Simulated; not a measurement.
# B2Er2, r2SCAN +U: a self-consistent calculation at fixed positions

Program: an electronic-structure code (development build), plane waves with its own PAW datasets. The cell is a known structure type with other elements put in, at an estimated volume. It was generated, and needn't be a real material.

## Input

Lengths are in Å, energies in eV and positions fractional. Keys for the starting density, mixing and convergence are left out.

```yaml
crystal:
  lattice:
    - [2.47489821, 2.47489821, 4.94979641]
    - [-2.47489821, 2.47489821, 0.0]
    - [2.47489821, 2.47489821, 0.0]
  atoms:
    - { symbol: B, position: [0.0, 0.5, 0.5] }
    - { symbol: B, position: [0.5, 0.0, 0.5] }
    - { symbol: Er, position: [0.0, 0.0, 0.0], spin: 3.0 }
    - { symbol: Er, position: [0.5, 0.5, 0.0], spin: -3.0 }
kpoints:
  mp_grid: { grid: [4, 5, 6], shift: [0.5, 0.5, 0.0] }
magnetization:
  spin_polarized: true
scf:
  occupations: { method: fermi_dirac, width: 0.0458 }
hamiltonian:
  pseudopotentials: { kind: paw }
  xc: r2scan
  hubbard:
    projectors: all-electron-ortho-atomic
    sites: [{ species: Er, l: f, u_eff: 3.1 }]
basis:
  ecutwfc: 500
```

## Result

- Free energy: -24510.4339 eV per cell, -6127.6085 eV per atom (its zero depends on the PAW datasets)
- Energy extrapolated to zero smearing: -24510.4212 eV per cell
- Valence electrons: 50
- k-points at the start of the run: 60 (the crystal's symmetry wasn't imposed)
- Spin: collinear
- Total spin moment of the cell: about 0.0 μB

Electrons near each atom are the smooth valence density's integral over a sphere (radii in Å: B 1.15, Er 1.40). The spheres may overlap, only waves up to 11 Å⁻¹ are summed, and the values aren't ionic charges. The spin moments are the program's own, from other spheres that don't overlap.

| Atom | Electrons | Spin moment, μB |
|---|---|---|
| B 1 | 2.77 | 0.03 |
| B 2 | 2.77 | -0.03 |
| Er 3 | 20.16 | 3.15 |
| Er 4 | 20.16 | -3.15 |

Long-wave Fourier components of the smooth valence density, as its integral over the cell times exp(-iG·r), in electrons:

| h k l | d, Å | Re | Im |
|---|---|---|---|
| 1 1 0 | 2.858 | 25.2 | 0.00 |
| 1 -1 0 | 2.858 | 25.2 | 0.00 |
| 0 0 1 | 2.858 | 25.2 | 0.00 |
| 2 0 1 | 2.858 | 25.2 | 0.00 |
| 1 1 1 | 2.475 | 26.7 | 0.00 |
| 1 -1 1 | 2.475 | 26.7 | 0.00 |
| 2 0 0 | 2.475 | 26.8 | 0.00 |
| 0 2 0 | 1.750 | 17.3 | 0.00 |
| 2 0 2 | 1.750 | 17.3 | 0.00 |
| 3 1 1 | 1.750 | 17.4 | 0.00 |
| 3 -1 1 | 1.750 | 17.4 | 0.00 |
| 1 1 -1 | 1.750 | 17.4 | 0.00 |
| 1 -1 -1 | 1.750 | 17.4 | 0.00 |
| 0 2 1 | 1.492 | 13.0 | 0.00 |

This state isn't known to be the ground state. An open f shell has many self-consistent states, and a run often ends in a higher one.
